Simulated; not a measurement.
# PdC2H6, r2SCAN: a self-consistent calculation at fixed positions

Program: an electronic-structure code (development build), plane waves with its own PAW datasets. The system is an isolated atom, molecule or cluster in a periodic box.

## Input

Lengths are in Å, energies in eV and positions fractional. Keys for the starting density, mixing and convergence are left out.

```yaml
crystal:
  lattice:
    - [13.5682, 0.0, 0.0]
    - [0.0, 14.29659, 0.0]
    - [0.0, 0.0, 15.648015]
  atoms:
    - { symbol: Pd, position: [0.482639067, 0.492001083, 0.495478446] }
    - { symbol: C, position: [0.439479573, 0.430145845, 0.375264211] }
    - { symbol: H, position: [0.393844942, 0.373779127, 0.392769493] }
    - { symbol: H, position: [0.416379434, 0.479266436, 0.341498072] }
    - { symbol: H, position: [0.507853715, 0.405121573, 0.350674044] }
    - { symbol: C, position: [0.51707789, 0.550399375, 0.60784605] }
    - { symbol: H, position: [0.493643455, 0.513867539, 0.658501928] }
    - { symbol: H, position: [0.606155058, 0.544362145, 0.617557307] }
    - { symbol: H, position: [0.510758086, 0.626220873, 0.608322278] }
kpoints:
  mp_grid: { grid: [1, 1, 1], shift: [0.0, 0.0, 0.0] }
magnetization:
  spin_polarized: false
scf:
  occupations: { method: fermi_dirac, width: 0.0591 }
  lower_state_search: "off"
hamiltonian:
  pseudopotentials: { kind: paw }
  xc: r2scan
basis:
  ecutwfc: 500
```

## Result

- Free energy: -7579.8711 eV per cell, -842.2079 eV per atom (its zero depends on the PAW datasets)
- Energy extrapolated to zero smearing: -7579.8285 eV per cell
- Valence electrons: 32
- k-points at the start of the run: 1
- Spin: not polarised

Electrons near each atom are the smooth valence density's integral over a sphere (radii in Å: Pd 1.40, C 1.06, H 0.66). The spheres may overlap, only waves up to 11 Å⁻¹ are summed, and the values aren't ionic charges.

| Atom | Electrons |
|---|---|
| Pd 1 | 17.21 |
| C 2 | 4.62 |
| H 3 | 0.92 |
| H 4 | 1.10 |
| H 5 | 0.91 |
| C 6 | 4.44 |
| H 7 | 0.99 |
| H 8 | 0.74 |
| H 9 | 0.88 |

Long-wave Fourier components of the smooth valence density, as its integral over the cell times exp(-iG·r), in electrons:

| h k l | d, Å | Re | Im |
|---|---|---|---|
| 0 0 1 | 15.648 | -27.4 | -0.94 |
| 0 1 0 | 14.297 | -29.9 | -1.65 |
| 1 0 0 | 13.568 | -30.3 | -3.36 |
| 0 1 1 | 10.555 | 22.1 | 1.90 |
| 0 1 -1 | 10.555 | 29.4 | 0.57 |
| 1 0 1 | 10.251 | 23.5 | 3.42 |
| 1 0 -1 | 10.251 | 28.5 | 2.15 |
| 1 1 0 | 9.842 | 26.9 | 4.44 |
| 1 -1 0 | 9.842 | 29.9 | 1.64 |
| 1 1 1 | 8.331 | -17.9 | -3.50 |
| 1 1 -1 | 8.331 | -29.0 | -3.70 |
| 1 -1 1 | 8.331 | -26.8 | -2.44 |
| 1 -1 -1 | 8.331 | -24.6 | -0.55 |
| 0 0 2 | 7.824 | 16.8 | 0.98 |

This state isn't known to be the ground state.
